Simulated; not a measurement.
# Pb4F2O2Cl2, r2SCAN: a self-consistent calculation at fixed positions

Program: an electronic-structure code (development build), plane waves with its own PAW datasets. The cell is a crystal's, with a point defect. It was generated, and needn't be a real material.

## Input

Lengths are in Å, energies in eV and positions fractional. Keys for the starting density, mixing and convergence are left out.

```yaml
crystal:
  lattice:
    - [-5.642862, 0.006183, -0.000105]
    - [0.006188, -5.643706, 0.012088]
    - [-0.002979, 2.808618, 6.095385]
  atoms:
    - { symbol: Pb, position: [0.767509, 0.905299, 0.268192] }
    - { symbol: Pb, position: [0.2389, 0.393848, 0.279527] }
    - { symbol: F, position: [0.792133, 0.592222, 0.690922] }
    - { symbol: Pb, position: [0.225212, 0.07765, 0.682554] }
    - { symbol: O, position: [0.988421, 0.248449, 0.493278] }
    - { symbol: O, position: [0.98014, 0.758328, 0.507118] }
    - { symbol: Pb, position: [0.511046, 0.263319, 0.494582] }
    - { symbol: F, position: [0.512307, 0.77802, 0.49906] }
    - { symbol: Cl, position: [0.767103, 0.217704, 0.00618] }
    - { symbol: Cl, position: [0.225761, 0.753585, 0.988682] }
kpoints:
  mp_grid: { grid: [3, 4, 3], shift: [0.0, 0.0, 0.0] }
magnetization:
  spin_polarized: false
scf:
  occupations: { method: tetrahedron }
  lower_state_search: "off"
hamiltonian:
  pseudopotentials: { kind: paw }
  xc: r2scan
basis:
  ecutwfc: 500
```

## Result

- Free energy: -52601.1693 eV per cell, -5260.1169 eV per atom (its zero depends on the PAW datasets)
- Valence electrons: 96
- k-points at the start of the run: 19
- Spin: not polarised

Electrons near each atom are the smooth valence density's integral over a sphere (radii in Å: Pb 1.40, F 0.96, O 0.95, Cl 1.28). The spheres may overlap, only waves up to 11 Å⁻¹ are summed, and the values aren't ionic charges.

| Atom | Electrons |
|---|---|
| Pb 1 | 12.05 |
| Pb 2 | 12.02 |
| F 3 | 6.62 |
| Pb 4 | 12.09 |
| O 5 | 5.60 |
| O 6 | 5.53 |
| Pb 7 | 12.36 |
| F 8 | 6.72 |
| Cl 9 | 6.17 |
| Cl 10 | 6.15 |

Long-wave Fourier components of the smooth valence density, as its integral over the cell times exp(-iG·r), in electrons:

| h k l | d, Å | Re | Im |
|---|---|---|---|
| 0 0 1 | 6.101 | -28.2 | -6.21 |
| 1 0 0 | 5.643 | 0.42 | -2.22 |
| 0 1 0 | 5.131 | 6.35 | -6.30 |
| 0 1 -1 | 5.114 | 0.01 | 2.83 |
| 1 0 -1 | 4.143 | 1.52 | -1.31 |
| 1 0 1 | 4.143 | 8.71 | 1.94 |
| 1 -1 0 | 3.800 | 9.58 | -1.08 |
| 1 -1 1 | 3.793 | 13.0 | 2.34 |
| 1 1 0 | 3.792 | -9.07 | 6.24 |
| 1 1 -1 | 3.786 | -12.3 | -2.39 |
| 0 1 1 | 3.307 | -1.64 | 4.99 |
| 0 1 -2 | 3.293 | -0.80 | 1.08 |
| 0 0 2 | 3.051 | 5.64 | -4.03 |
| 1 -1 -1 | 2.854 | -31.3 | 7.62 |

This state isn't known to be the ground state.
